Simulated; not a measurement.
# Pt, r2SCAN: a self-consistent calculation at fixed positions

Program: an electronic-structure code (development build), plane waves with its own PAW datasets. The system is an isolated atom, molecule or cluster in a periodic box.

## Input

Lengths are in Å, energies in eV and positions fractional. Keys for the starting density, mixing and convergence are left out.

```yaml
crystal:
  lattice:
    - [10.517008, 0.0, 0.0]
    - [0.0, 8.365584, 0.0]
    - [0.0, 0.0, 8.57766]
  atoms:
    - { symbol: Pt, position: [0.416644, 0.001681, 0.203154] }
kpoints:
  mp_grid: { grid: [1, 1, 1], shift: [0.0, 0.0, 0.0] }
magnetization:
  spin_polarized: false
scf:
  occupations: { method: gaussian, width: 0.0545 }
  lower_state_search: "off"
hamiltonian:
  pseudopotentials: { kind: paw }
  xc: r2scan
basis:
  ecutwfc: 500
```

## Result

- Free energy: -12530.2692 eV per cell, -12530.2692 eV per atom (its zero depends on the PAW datasets)
- Energy extrapolated to zero smearing: -12530.2455 eV per cell
- Valence electrons: 18
- k-points at the start of the run: 1
- Spin: not polarised

Electrons near each atom are the smooth valence density's integral over a sphere (radii in Å: Pt 1.40). The spheres may overlap, only waves up to 11 Å⁻¹ are summed, and the values aren't ionic charges.

| Atom | Electrons |
|---|---|
| Pt 1 | 16.62 |

Long-wave Fourier components of the smooth valence density, as its integral over the cell times exp(-iG·r), in electrons:

| h k l | d, Å | Re | Im |
|---|---|---|---|
| 1 0 0 | 10.517 | -14.9 | -8.61 |
| 0 0 1 | 8.578 | 4.88 | -16.1 |
| 0 1 0 | 8.366 | 16.8 | -0.18 |
| 1 0 1 | 6.647 | -11.8 | 11.0 |
| 1 0 -1 | 6.647 | 3.67 | -15.7 |
| 1 1 0 | 6.547 | -14.0 | -7.89 |
| 1 -1 0 | 6.547 | -13.8 | -8.18 |
| 0 1 1 | 5.989 | 4.40 | -15.1 |
| 0 1 -1 | 5.989 | 4.72 | 15.0 |
| 2 0 0 | 5.258 | 7.57 | 13.1 |
| 1 1 1 | 5.204 | -10.9 | 10.4 |
| 1 1 -1 | 5.204 | 3.28 | -14.7 |
| 1 -1 1 | 5.204 | -11.1 | 10.2 |
| 1 -1 -1 | 5.204 | 3.59 | -14.7 |

This state isn't known to be the ground state.
